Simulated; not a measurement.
# F6VCs2Tl, PBE: a self-consistent calculation at fixed positions

Program: an electronic-structure code (development build), plane waves with its own PAW datasets. The cell is a crystal's, with a point defect. It was generated, and needn't be a real material.

## Input

Lengths are in Å, energies in eV and positions fractional. Keys for the starting density, mixing and convergence are left out.

```yaml
crystal:
  lattice:
    - [-0.004171, 4.630513, 4.618861]
    - [4.642599, -0.011016, 4.625706]
    - [4.643769, 4.638528, -0.012186]
  atoms:
    - { symbol: F, position: [0.987932, 0.99789, 0.008501] }
    - { symbol: F, position: [0.791518, 0.214925, 0.2001] }
    - { symbol: F, position: [0.217967, 0.777586, 0.218267] }
    - { symbol: F, position: [0.218764, 0.784936, 0.796881] }
    - { symbol: F, position: [0.779196, 0.218053, 0.795882] }
    - { symbol: V, position: [0.20981, 0.212172, 0.784936], spin: 2.0 }
    - { symbol: F, position: [0.790765, 0.786439, 0.217041] }
    - { symbol: Cs, position: [0.223925, 0.271992, 0.251556] }
    - { symbol: Cs, position: [0.767229, 0.744277, 0.7328] }
    - { symbol: Tl, position: [0.507776, 0.506796, 0.489099] }
kpoints:
  mp_grid: { grid: [4, 4, 4], shift: [0.5, 0.5, 0.5] }
magnetization:
  spin_polarized: true
scf:
  occupations: { method: cold, width: 0.0194 }
hamiltonian:
  pseudopotentials: { kind: paw }
  xc: pbe
total_charge: 1
basis:
  ecutwfc: 420
```

## Result

- Free energy: -30547.9163 eV per cell, -3054.7916 eV per atom (its zero depends on the PAW datasets)
- Energy extrapolated to zero smearing: -30547.9163 eV per cell
- Valence electrons: 85
- k-points at the start of the run: 32
- Spin: collinear
- Total spin moment of the cell: about 1.0 μB

Electrons near each atom are the smooth valence density's integral over a sphere (radii in Å: F 0.96, V 1.40, Cs 1.40, Tl 1.40). The spheres may overlap, only waves up to 11 Å⁻¹ are summed, and the values aren't ionic charges. The spin moments are the program's own, from other spheres that don't overlap.

| Atom | Electrons | Spin moment, μB |
|---|---|---|
| F 1 | 6.44 | -0.77 |
| F 2 | 6.55 | -0.29 |
| F 3 | 6.55 | -0.23 |
| F 4 | 6.55 | -0.25 |
| F 5 | 6.54 | -0.29 |
| V 6 | 11.58 | 2.16 |
| F 7 | 6.57 | -0.11 |
| Cs 8 | 6.65 | 0.01 |
| Cs 9 | 6.65 | 0.01 |
| Tl 10 | 11.07 | -0.04 |

Long-wave Fourier components of the smooth valence density, as its integral over the cell times exp(-iG·r), in electrons:

| h k l | d, Å | Re | Im |
|---|---|---|---|
| 0 0 1 | 5.364 | 6.23 | 2.81 |
| 0 1 0 | 5.362 | 4.41 | -3.33 |
| 1 0 0 | 5.351 | 7.62 | -3.05 |
| 1 1 1 | 5.345 | 8.02 | -3.66 |
| 0 1 1 | 4.645 | 23.4 | -0.44 |
| 1 0 1 | 4.640 | 22.8 | -0.35 |
| 1 1 0 | 4.628 | 15.9 | -1.83 |
| 1 -1 0 | 3.284 | 13.5 | 1.18 |
| 0 1 -1 | 3.284 | 7.86 | -3.13 |
| 1 1 2 | 3.282 | 15.0 | 1.61 |
| 1 0 -1 | 3.281 | 8.41 | -0.58 |
| 1 2 1 | 3.277 | 8.70 | -1.57 |
| 2 1 1 | 3.270 | 8.31 | -1.40 |
| 0 1 2 | 2.801 | -2.49 | 1.30 |

This state isn't known to be the ground state.
